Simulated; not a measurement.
# Mg2Eu3Zn2P4, r2SCAN +U: a self-consistent calculation at fixed positions

Program: an electronic-structure code (development build), plane waves with its own PAW datasets. The cell is a known structure type with other elements put in, at an estimated volume. It was generated, and needn't be a real material.

## Input

Lengths are in Å, energies in eV and positions fractional. Keys for the starting density, mixing and convergence are left out.

```yaml
crystal:
  lattice:
    - [4.209678, 0.0, 0.0]
    - [-2.104839, 3.645693, 0.0]
    - [0.0, 0.0, 15.428723]
  atoms:
    - { symbol: Mg, position: [0.3333, 0.6667, 0.1364] }
    - { symbol: Mg, position: [0.6667, 0.3333, 0.8636] }
    - { symbol: Eu, position: [0.0, 0.0, 0.0] }
    - { symbol: Zn, position: [0.3333, 0.6667, 0.5596] }
    - { symbol: Zn, position: [0.6667, 0.3333, 0.4404] }
    - { symbol: Eu, position: [0.0, 0.0, 0.2729] }
    - { symbol: Eu, position: [0.0, 0.0, 0.7271] }
    - { symbol: P, position: [0.3333, 0.6667, 0.8641] }
    - { symbol: P, position: [0.6667, 0.3333, 0.1359] }
    - { symbol: P, position: [0.3333, 0.6667, 0.394] }
    - { symbol: P, position: [0.6667, 0.3333, 0.606] }
kpoints:
  mp_grid: { grid: [5, 5, 2], shift: [0.0, 0.0, 0.5] }
magnetization:
  spin_polarized: false
scf:
  occupations: { method: gaussian, width: 0.0301 }
hamiltonian:
  pseudopotentials: { kind: paw }
  xc: r2scan
  hubbard:
    projectors: all-electron-ortho-atomic
    sites: [{ species: Eu, l: f, u_eff: 6.59 }]
basis:
  ecutwfc: 500
```

## Result

- Free energy: -39864.6190 eV per cell, -3624.0563 eV per atom (its zero depends on the PAW datasets)
- Energy extrapolated to zero smearing: -39864.6178 eV per cell
- Valence electrons: 115
- k-points at the start of the run: 25 (the crystal's symmetry wasn't imposed)
- Spin: not polarised

Electrons near each atom are the smooth valence density's integral over a sphere (radii in Å: Mg 1.40, Eu 1.40, Zn 1.40, P 1.39). The spheres may overlap, only waves up to 11 Å⁻¹ are summed, and the values aren't ionic charges.

| Atom | Electrons |
|---|---|
| Mg 1 | 9.34 |
| Mg 2 | 9.34 |
| Eu 3 | 14.65 |
| Zn 4 | 11.21 |
| Zn 5 | 11.21 |
| Eu 6 | 14.56 |
| Eu 7 | 14.56 |
| P 8 | 4.59 |
| P 9 | 4.59 |
| P 10 | 4.56 |
| P 11 | 4.56 |

Eigenvalues of the Hubbard occupation matrices (for one spin):

- Eu 3 4f: 0.00 0.01 0.01 0.01 1.00 1.00 1.00
- Eu 6 4f: 0.00 0.01 0.01 0.01 1.00 1.00 1.00
- Eu 7 4f: 0.00 0.01 0.01 0.01 1.00 1.00 1.00

Long-wave Fourier components of the smooth valence density, as its integral over the cell times exp(-iG·r), in electrons:

| h k l | d, Å | Re | Im |
|---|---|---|---|
| 0 0 1 | 15.429 | 1.44 | 0.00 |
| 0 0 2 | 7.714 | 0.73 | 0.00 |
| 0 0 3 | 5.143 | -1.92 | 0.00 |
| 0 0 4 | 3.857 | 6.94 | 0.00 |
| 0 1 0 | 3.646 | 11.0 | 0.00 |
| 1 0 0 | 3.646 | 11.0 | 0.00 |
| 1 -1 0 | 3.646 | 11.0 | 0.00 |
| 0 1 1 | 3.548 | 15.2 | 0.00 |
| 0 1 -1 | 3.548 | 7.88 | 0.00 |
| 1 0 1 | 3.548 | 7.88 | 0.00 |
| 1 0 -1 | 3.548 | 15.2 | 0.00 |
| 1 -1 1 | 3.548 | 15.2 | 0.00 |
| 1 -1 -1 | 3.548 | 7.88 | 0.00 |
| 0 1 2 | 3.296 | 0.66 | 0.00 |

This state isn't known to be the ground state.
